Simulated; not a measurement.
# Cd2In4Se8, PBE: a self-consistent calculation at fixed positions

Program: an electronic-structure code (development build), plane waves with its own PAW datasets. The cell is a known structure type with other elements put in, then strained and with its atoms displaced. It was generated, and needn't be a real material.

## Input

Lengths are in Å, energies in eV and positions fractional. Keys for the starting density, mixing and convergence are left out.

```yaml
crystal:
  lattice:
    - [-0.051723, 5.818158, 6.055934]
    - [5.480111, 0.224411, 5.7798]
    - [5.642182, 5.704096, 0.062339]
  atoms:
    - { symbol: Cd, position: [0.025186, 0.982426, 0.992918] }
    - { symbol: Cd, position: [0.253058, 0.255253, 0.246655] }
    - { symbol: In, position: [0.627768, 0.622648, 0.618333] }
    - { symbol: In, position: [0.131324, 0.626657, 0.620518] }
    - { symbol: In, position: [0.616401, 0.619196, 0.120102] }
    - { symbol: In, position: [0.624729, 0.103438, 0.640008] }
    - { symbol: Se, position: [0.386557, 0.394425, 0.382455] }
    - { symbol: Se, position: [0.403453, 0.874812, 0.85759] }
    - { symbol: Se, position: [0.388887, 0.384817, 0.83959] }
    - { symbol: Se, position: [0.866659, 0.408222, 0.864313] }
    - { symbol: Se, position: [0.835365, 0.374131, 0.400661] }
    - { symbol: Se, position: [0.869666, 0.853502, 0.873869] }
    - { symbol: Se, position: [0.390726, 0.845962, 0.383747] }
    - { symbol: Se, position: [0.861686, 0.857332, 0.420547] }
kpoints:
  mp_grid: { grid: [3, 3, 3], shift: [0.0, 0.0, 0.5] }
magnetization:
  spin_polarized: false
scf:
  occupations: { method: gaussian, width: 0.2046 }
  lower_state_search: "off"
hamiltonian:
  pseudopotentials: { kind: paw }
  xc: pbe
basis:
  ecutwfc: 420
```

## Result

- Free energy: -82659.7899 eV per cell, -5904.2707 eV per atom (its zero depends on the PAW datasets)
- Energy extrapolated to zero smearing: -82659.7899 eV per cell
- Valence electrons: 220
- k-points at the start of the run: 14
- Spin: not polarised

Electrons near each atom are the smooth valence density's integral over a sphere (radii in Å: Cd 1.40, In 1.40, Se 1.40). The spheres may overlap, only waves up to 11 Å⁻¹ are summed, and the values aren't ionic charges.

| Atom | Electrons |
|---|---|
| Cd 1 | 18.68 |
| Cd 2 | 18.67 |
| In 3 | 11.43 |
| In 4 | 11.42 |
| In 5 | 11.41 |
| In 6 | 11.46 |
| Se 7 | 15.07 |
| Se 8 | 15.12 |
| Se 9 | 15.06 |
| Se 10 | 15.06 |
| Se 11 | 15.02 |
| Se 12 | 15.03 |
| Se 13 | 15.09 |
| Se 14 | 15.07 |

Long-wave Fourier components of the smooth valence density, as its integral over the cell times exp(-iG·r), in electrons:

| h k l | d, Å | Re | Im |
|---|---|---|---|
| 1 0 0 | 6.745 | -7.97 | 3.19 |
| 1 1 1 | 6.671 | -5.53 | -7.35 |
| 0 0 1 | 6.581 | -6.58 | 9.08 |
| 0 1 0 | 6.333 | -6.21 | 8.90 |
| 1 1 0 | 5.876 | -0.22 | 0.00 |
| 1 0 1 | 5.641 | -0.72 | -1.84 |
| 0 1 1 | 5.583 | 0.03 | 2.92 |
| 2 1 1 | 4.195 | 33.5 | -2.45 |
| 1 0 -1 | 4.127 | 34.4 | -6.03 |
| 1 1 2 | 4.011 | 33.6 | -0.76 |
| 1 2 1 | 3.972 | 33.3 | 2.18 |
| 0 1 -1 | 3.954 | 33.2 | -2.05 |
| 1 -1 0 | 3.927 | 31.9 | -4.42 |
| 2 1 0 | 3.605 | 25.9 | 22.0 |

This state isn't known to be the ground state.
